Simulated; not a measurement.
# CeCo3Si2, LDA +U with spin-orbit coupling: a self-consistent calculation at fixed positions

Program: an electronic-structure code (development build), plane waves with its own PAW datasets. The cell is a known structure type with other elements put in, then strained and with its atoms displaced. It was generated, and needn't be a real material.

## Input

Lengths are in Å, energies in eV and positions fractional. Keys for the starting density, mixing and convergence are left out.

```yaml
crystal:
  lattice:
    - [2.833443, 4.934431, -0.06782]
    - [-2.865435, 4.952901, -0.115013]
    - [0.02953, -0.066053, 3.568365]
  atoms:
    - { symbol: Ce, position: [0.013411, 0.992411, 0.016254] }
    - { symbol: Co, position: [0.471647, 0.500376, 0.489939] }
    - { symbol: Co, position: [0.494398, 0.999835, 0.529817] }
    - { symbol: Co, position: [0.993458, 0.511633, 0.514218] }
    - { symbol: Si, position: [0.315832, 0.344483, 0.994968] }
    - { symbol: Si, position: [0.640734, 0.677777, 0.0139] }
kpoints:
  mp_grid: { grid: [4, 4, 5], shift: [0.5, 0.0, 0.0] }
magnetization:
  noncollinear: true
  spin_orbit: true
scf:
  occupations: { method: fermi_dirac }
hamiltonian:
  pseudopotentials: { kind: paw_fr }
  xc: lda
  hubbard:
    projectors: all-electron-ortho-atomic
    sites: [{ species: Ce, l: f, u_eff: 3.16 }]
basis:
  ecutwfc: 420
```

## Result

- Free energy: -22810.2984 eV per cell, -3801.7164 eV per atom (its zero depends on the PAW datasets)
- Energy extrapolated to zero smearing: -22810.1782 eV per cell
- Valence electrons: 71
- k-points at the start of the run: 40
- Spin: spinor wavefunctions, with every site's spin moment under 0.01 μB

Electrons near each atom are the smooth valence density's integral over a sphere (radii in Å: Ce 1.40, Co 1.39, Si 1.40). The spheres may overlap, only waves up to 11 Å⁻¹ are summed, and the values aren't ionic charges.

| Atom | Electrons |
|---|---|
| Ce 1 | 9.21 |
| Co 2 | 16.74 |
| Co 3 | 16.70 |
| Co 4 | 16.69 |
| Si 5 | 3.58 |
| Si 6 | 3.45 |

Eigenvalues of the Hubbard occupation matrices (spin and orbital together):

- Ce 1 4f: 0.01 0.01 0.01 0.01 0.01 0.01 0.02 0.02 0.02 0.02 0.02 0.02 0.41 0.41

Long-wave Fourier components of the smooth valence density, as its integral over the cell times exp(-iG·r), in electrons:

| h k l | d, Å | Re | Im |
|---|---|---|---|
| 0 1 0 | 4.949 | -9.48 | 1.74 |
| 1 1 0 | 4.941 | -9.62 | 2.14 |
| 1 0 0 | 4.924 | -9.41 | -3.65 |
| 0 0 1 | 3.566 | -31.7 | 2.23 |
| 1 1 -1 | 2.944 | 15.8 | 2.33 |
| 0 1 -1 | 2.939 | 15.9 | -2.29 |
| 1 0 -1 | 2.894 | 15.2 | 2.43 |
| 1 0 1 | 2.882 | 15.1 | 0.81 |
| 1 2 0 | 2.859 | -6.34 | -3.87 |
| 0 1 1 | 2.849 | 15.6 | 0.92 |
| 1 -1 0 | 2.849 | -6.68 | 0.23 |
| 2 1 0 | 2.844 | -5.83 | -3.63 |
| 1 1 1 | 2.842 | 15.5 | -6.90 |
| 0 2 0 | 2.475 | 36.1 | -1.26 |

A later search on this cell and these settings reached a state 108 meV per atom lower, so the state above isn't the ground state. An open f shell has many self-consistent states, and a run often ends in a higher one.
